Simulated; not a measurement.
# RbHgF3, HSE06: a self-consistent calculation at fixed positions

Program: an electronic-structure code (development build), plane waves with its own PAW datasets. The cell is strained, with displaced atoms. It was generated, and needn't be a real material.

## Input

Lengths are in Å, energies in eV and positions fractional. Keys for the starting density, mixing and convergence are left out.

```yaml
crystal:
  lattice:
    - [4.523571, 0.051377, 0.045968]
    - [0.051377, 4.484247, 0.031305]
    - [0.045968, 0.031305, 4.487781]
  atoms:
    - { symbol: Rb, position: [0.004582, 0.025678, 0.977287] }
    - { symbol: Hg, position: [0.496576, 0.51453, 0.483519] }
    - { symbol: F, position: [0.983157, 0.509832, 0.446093] }
    - { symbol: F, position: [0.512769, 0.004956, 0.522621] }
    - { symbol: F, position: [0.499368, 0.518206, 0.019279] }
kpoints:
  mp_grid: { grid: [2, 2, 2], shift: [0, 0, 0] }
magnetization:
  spin_polarized: false
scf:
  occupations: { method: fermi_dirac }
hamiltonian:
  pseudopotentials: { kind: paw }
  xc: hse06
basis:
  ecutwfc: 420
```

## Result

The hybrid ran on the mesh above. Its free energy and density were then corrected to a 4×4×4 mesh, by adding the change that a PBE run showed between the two meshes.

- Free energy: -19512.2445 eV per cell, -3902.4489 eV per atom (its zero depends on the PAW datasets)
- Valence electrons: 50
- k-points at the start of the run: 8
- Spin: not polarised

Electrons near each atom are the smooth valence density's integral over a sphere (radii in Å: Rb 1.40, Hg 1.40, F 0.96). The spheres may overlap, only waves up to 11 Å⁻¹ are summed, and the values aren't ionic charges.

| Atom | Electrons |
|---|---|
| Rb 1 | 7.44 |
| Hg 2 | 18.49 |
| F 3 | 6.72 |
| F 4 | 6.72 |
| F 5 | 6.74 |

Long-wave Fourier components of the smooth valence density, as the integral over the cell of the density times exp(-iG·r), in electrons:

| h k l | d, Å | Re | Im |
|---|---|---|---|
| 1 0 0 | 4.522 | -16.2 | 0.65 |
| 0 0 1 | 4.487 | -15.7 | -2.76 |
| 0 1 0 | 4.483 | -16.1 | 1.39 |
| 1 1 0 | 3.220 | 11.9 | -2.01 |
| 1 0 1 | 3.218 | 12.3 | -0.93 |
| 0 1 1 | 3.193 | 11.9 | 3.97 |
| 1 0 -1 | 3.153 | 11.8 | -0.83 |
| 0 1 -1 | 3.150 | 10.9 | -6.72 |
| 1 -1 0 | 3.148 | 11.6 | 2.05 |
| 1 1 1 | 2.647 | 7.01 | -1.09 |
| 1 1 -1 | 2.587 | 7.29 | -0.49 |
| 1 -1 1 | 2.583 | 6.94 | 0.04 |
| 1 -1 -1 | 2.572 | 7.27 | 0.65 |
| 2 0 0 | 2.261 | 25.4 | 0.55 |

This state isn't known to be the ground state.
